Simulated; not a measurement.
# Li2S2Rb2, r2SCAN: a self-consistent calculation at fixed positions

Program: an electronic-structure code (development build), plane waves with its own PAW datasets. The cell matches entry 7223669 of the Crystallography Open Database, at 0.988 times its volume per atom.

## Input

Lengths are in Å, energies in eV and positions fractional. Keys for the starting density, mixing and convergence are left out.

```yaml
crystal:
  lattice:
    - [4.406632, 0.0, 0.0]
    - [0.0, 4.406632, 0.0]
    - [0.0, 0.0, 7.226517]
  atoms:
    - { symbol: Li, position: [0.0, 0.0, 0.0] }
    - { symbol: Li, position: [0.5, 0.5, 0.0] }
    - { symbol: S, position: [0.0, 0.5, 0.1798] }
    - { symbol: S, position: [0.5, 0.0, 0.8202] }
    - { symbol: Rb, position: [0.0, 0.5, 0.6576] }
    - { symbol: Rb, position: [0.5, 0.0, 0.3424] }
kpoints:
  mp_grid: { grid: [4, 4, 3], shift: [0.5, 0.5, 0.0] }
magnetization:
  spin_polarized: false
scf:
  occupations: { method: fermi_dirac }
  lower_state_search: "off"
hamiltonian:
  pseudopotentials: { kind: paw }
  xc: r2scan
basis:
  ecutwfc: 500
```

## Result

- Free energy: -8786.2309 eV per cell, -1464.3718 eV per atom (its zero depends on the PAW datasets)
- Energy extrapolated to zero smearing: -8786.2309 eV per cell
- Valence electrons: 36
- k-points at the start of the run: 6
- Spin: not polarised

Electrons near each atom are the smooth valence density's integral over a sphere (radii in Å: Li 1.40, S 1.32, Rb 1.40). The spheres may overlap, only waves up to 11 Å⁻¹ are summed, and the values aren't ionic charges.

| Atom | Electrons |
|---|---|
| Li 1 | 2.75 |
| Li 2 | 2.75 |
| S 3 | 5.35 |
| S 4 | 5.35 |
| Rb 5 | 7.49 |
| Rb 6 | 7.49 |

Long-wave Fourier components of the smooth valence density, as its integral over the cell times exp(-iG·r), in electrons:

| h k l | d, Å | Re | Im |
|---|---|---|---|
| 0 0 1 | 7.226 | 1.64 | 0.00 |
| 0 1 1 | 3.762 | 0.00 | -2.03 |
| 0 1 -1 | 3.762 | 0.00 | 2.03 |
| 1 0 1 | 3.762 | 0.00 | 2.03 |
| 1 0 -1 | 3.762 | 0.00 | -2.03 |
| 0 0 2 | 3.613 | -4.68 | 0.00 |
| 1 1 0 | 3.116 | -10.8 | 0.00 |
| 1 -1 0 | 3.116 | -10.8 | 0.00 |
| 1 1 1 | 2.861 | 5.89 | 0.00 |
| 1 1 -1 | 2.861 | 5.89 | 0.00 |
| 1 -1 1 | 2.861 | 5.89 | 0.00 |
| 1 -1 -1 | 2.861 | 5.89 | 0.00 |
| 0 1 2 | 2.794 | 0.00 | 10.5 |
| 0 1 -2 | 2.794 | 0.00 | -10.5 |

This state isn't known to be the ground state.
